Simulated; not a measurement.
# WKP2S7, r2SCAN: a self-consistent calculation at fixed positions

Program: an electronic-structure code (development build), plane waves with its own PAW datasets. The cell is a known structure type with other elements put in, at an estimated volume. It was generated, and needn't be a real material.

## Input

Lengths are in Å, energies in eV and positions fractional. Keys for the starting density, mixing and convergence are left out.

```yaml
crystal:
  lattice:
    - [4.239155, 4.771975, 0.0]
    - [4.239155, -4.771975, 0.0]
    - [0.871709, 0.0, -6.217517]
  atoms:
    - { symbol: W, position: [0.5, 0.5, 0.0] }
    - { symbol: K, position: [0.0962, 0.9038, 0.5] }
    - { symbol: P, position: [0.0484, 0.3548, 0.9204] }
    - { symbol: P, position: [0.6452, 0.9516, 0.0796] }
    - { symbol: S, position: [0.8191, 0.4725, 0.769] }
    - { symbol: S, position: [0.5275, 0.1809, 0.231] }
    - { symbol: S, position: [0.5124, 0.8556, 0.8219] }
    - { symbol: S, position: [0.1444, 0.4876, 0.1781] }
    - { symbol: S, position: [0.3128, 0.3676, 0.7164] }
    - { symbol: S, position: [0.6324, 0.6872, 0.2836] }
    - { symbol: S, position: [0.9772, 0.0228, 0.0] }
kpoints:
  mp_grid: { grid: [3, 3, 3], shift: [0.5, 0.5, 0.0] }
magnetization:
  spin_polarized: false
scf:
  occupations: { method: fermi_dirac, width: 0.0248 }
  lower_state_search: "off"
hamiltonian:
  pseudopotentials: { kind: paw }
  xc: r2scan
basis:
  ecutwfc: 500
```

## Result

- Free energy: -19803.8402 eV per cell, -1800.3491 eV per atom (its zero depends on the PAW datasets)
- Energy extrapolated to zero smearing: -19803.8371 eV per cell
- Valence electrons: 75
- k-points at the start of the run: 10
- Spin: not polarised

Electrons near each atom are the smooth valence density's integral over a sphere (radii in Å: W 1.40, K 1.40, P 1.39, S 1.32). The spheres may overlap, only waves up to 11 Å⁻¹ are summed, and the values aren't ionic charges.

| Atom | Electrons |
|---|---|
| W 1 | 12.62 |
| K 2 | 7.80 |
| P 3 | 5.73 |
| P 4 | 5.73 |
| S 5 | 5.59 |
| S 6 | 5.59 |
| S 7 | 5.57 |
| S 8 | 5.57 |
| S 9 | 5.59 |
| S 10 | 5.59 |
| S 11 | 5.55 |

Long-wave Fourier components of the smooth valence density, as its integral over the cell times exp(-iG·r), in electrons:

| h k l | d, Å | Re | Im |
|---|---|---|---|
| 0 1 0 | 6.304 | -9.44 | 0.76 |
| 1 0 0 | 6.304 | -9.44 | -0.76 |
| 0 0 1 | 6.218 | 19.3 | 0.00 |
| 1 -1 0 | 4.772 | 13.3 | 3.81 |
| 0 1 1 | 4.677 | -8.76 | -8.42 |
| 1 0 1 | 4.677 | -8.76 | 8.42 |
| 0 1 -1 | 4.213 | -12.4 | -1.72 |
| 1 0 -1 | 4.213 | -12.4 | 1.72 |
| 1 1 0 | 4.198 | 4.64 | 0.00 |
| 1 -1 1 | 3.785 | 5.33 | 11.9 |
| 1 -1 -1 | 3.785 | 5.33 | 11.9 |
| 1 1 1 | 3.728 | 7.88 | 0.00 |
| 1 1 -1 | 3.275 | -3.92 | 0.00 |
| 0 2 0 | 3.152 | 14.0 | 9.65 |

This state isn't known to be the ground state.
